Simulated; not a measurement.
# ErBi, PBE: a self-consistent calculation at fixed positions

Program: an electronic-structure code (development build), plane waves with its own PAW datasets. The cell is a known structure type with other elements put in, then strained and with its atoms displaced. It was generated, and needn't be a real material.

## Input

Lengths are in Å, energies in eV and positions fractional. Keys for the starting density, mixing and convergence are left out.

```yaml
crystal:
  lattice:
    - [0.061075, 3.101398, 3.185838]
    - [3.238711, -0.0178, 3.264713]
    - [3.188203, 3.129764, 0.032709]
  atoms:
    - { symbol: Er, position: [0.966916, 0.014448, 0.002189] }
    - { symbol: Bi, position: [0.512971, 0.520031, 0.488704] }
kpoints:
  mp_grid: { grid: [5, 5, 5], shift: [0.5, 0.0, 0.0] }
magnetization:
  spin_polarized: true
scf:
  occupations: { method: gaussian, width: 0.0355 }
hamiltonian:
  pseudopotentials: { kind: paw }
  xc: pbe
basis:
  ecutwfc: 420
```

## Result

- Free energy: -24485.2423 eV per cell, -12242.6212 eV per atom (its zero depends on the PAW datasets)
- Energy extrapolated to zero smearing: -24485.2394 eV per cell
- Valence electrons: 37
- k-points at the start of the run: 63
- Spin: collinear
- Total spin moment of the cell: about 2.7 μB

Electrons near each atom are the smooth valence density's integral over a sphere (radii in Å: Er 1.40, Bi 1.40). The spheres may overlap, only waves up to 11 Å⁻¹ are summed, and the values aren't ionic charges. The spin moments are the program's own, from other spheres that don't overlap.

| Atom | Electrons | Spin moment, μB |
|---|---|---|
| Er 1 | 19.85 | 2.62 |
| Bi 2 | 13.06 | 0.02 |

Long-wave Fourier components of the smooth valence density, as its integral over the cell times exp(-iG·r), in electrons:

| h k l | d, Å | Re | Im |
|---|---|---|---|
| 0 1 0 | 3.717 | 6.55 | -0.25 |
| 1 1 1 | 3.690 | 6.55 | 3.00 |
| 0 0 1 | 3.642 | 6.57 | -0.90 |
| 1 0 0 | 3.598 | 6.23 | 4.09 |
| 1 1 0 | 3.207 | 23.2 | 0.01 |
| 0 1 1 | 3.182 | 23.3 | -2.02 |
| 1 0 1 | 3.124 | 22.7 | 2.76 |
| 1 2 1 | 2.299 | 17.1 | -1.27 |
| 0 1 -1 | 2.255 | 16.8 | -1.93 |
| 1 1 2 | 2.233 | 16.7 | 0.69 |
| 1 -1 0 | 2.225 | 16.1 | 3.60 |
| 2 1 1 | 2.222 | 16.0 | 2.38 |
| 1 0 -1 | 2.220 | 16.3 | 1.72 |
| 1 2 0 | 1.954 | 6.11 | 1.58 |

This state isn't known to be the ground state. An open f shell has many self-consistent states, and a run often ends in a higher one.
